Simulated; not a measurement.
# Na2Al2H8, r2SCAN: a self-consistent calculation at fixed positions

Program: an electronic-structure code (development build), plane waves with its own PAW datasets. The cell matches entry 1533929 of the Crystallography Open Database, at 1.010 times its volume per atom.

## Input

Lengths are in Å, energies in eV and positions fractional. Keys for the starting density, mixing and convergence are left out.

```yaml
crystal:
  lattice:
    - [0.0, 4.846129, 0.0]
    - [4.846129, 0.0, 0.0]
    - [2.423064, 2.423064, -5.297631]
  atoms:
    - { symbol: Na, position: [0.375, 0.125, 0.75] }
    - { symbol: Na, position: [0.625, 0.875, 0.25] }
    - { symbol: Al, position: [0.875, 0.625, 0.75] }
    - { symbol: Al, position: [0.125, 0.375, 0.25] }
    - { symbol: H, position: [0.6367, 0.3026, 0.92] }
    - { symbol: H, position: [0.8026, 0.4433, 0.42] }
    - { symbol: H, position: [0.9433, 0.7774, 0.92] }
    - { symbol: H, position: [0.2774, 0.1367, 0.42] }
    - { symbol: H, position: [0.3633, 0.6974, 0.08] }
    - { symbol: H, position: [0.1974, 0.5567, 0.58] }
    - { symbol: H, position: [0.0567, 0.2226, 0.08] }
    - { symbol: H, position: [0.7226, 0.8633, 0.58] }
kpoints:
  mp_grid: { grid: [4, 4, 4], shift: [0.0, 0.0, 0.5] }
magnetization:
  spin_polarized: false
scf:
  occupations: { method: gaussian, width: 0.1683 }
  lower_state_search: "off"
hamiltonian:
  pseudopotentials: { kind: paw }
  xc: r2scan
basis:
  ecutwfc: 500
```

## Result

- Free energy: -4188.0239 eV per cell, -349.0020 eV per atom (its zero depends on the PAW datasets)
- Energy extrapolated to zero smearing: -4188.0239 eV per cell
- Valence electrons: 32
- k-points at the start of the run: 12
- Spin: not polarised

Electrons near each atom are the smooth valence density's integral over a sphere (radii in Å: Na 1.40, Al 1.40, H 0.66). The spheres may overlap, only waves up to 11 Å⁻¹ are summed, and the values aren't ionic charges.

| Atom | Electrons |
|---|---|
| Na 1 | 8.29 |
| Na 2 | 8.29 |
| Al 3 | 2.44 |
| Al 4 | 2.44 |
| H 5 | 0.72 |
| H 6 | 0.72 |
| H 7 | 0.72 |
| H 8 | 0.72 |
| H 9 | 0.72 |
| H 10 | 0.72 |
| H 11 | 0.72 |
| H 12 | 0.72 |

Long-wave Fourier components of the smooth valence density, as its integral over the cell times exp(-iG·r), in electrons:

| h k l | d, Å | Re | Im |
|---|---|---|---|
| 0 1 1 | 4.407 | 7.99 | 0.00 |
| 1 0 1 | 4.407 | 7.99 | 0.00 |
| 0 1 0 | 4.407 | 7.99 | 0.00 |
| 1 0 0 | 4.407 | -7.99 | 0.00 |
| 1 1 2 | 2.877 | 14.0 | 0.00 |
| 1 -1 1 | 2.877 | 14.0 | 0.00 |
| 1 -1 -1 | 2.877 | -14.0 | 0.00 |
| 1 1 0 | 2.877 | -14.0 | 0.00 |
| 0 1 2 | 2.854 | -7.68 | 0.00 |
| 0 1 -1 | 2.854 | -7.68 | 0.00 |
| 1 0 2 | 2.854 | 7.68 | 0.00 |
| 1 0 -1 | 2.854 | -7.68 | 0.00 |
| 0 0 2 | 2.649 | -10.2 | 0.00 |
| 0 2 1 | 2.423 | 8.85 | 0.00 |

This state isn't known to be the ground state.
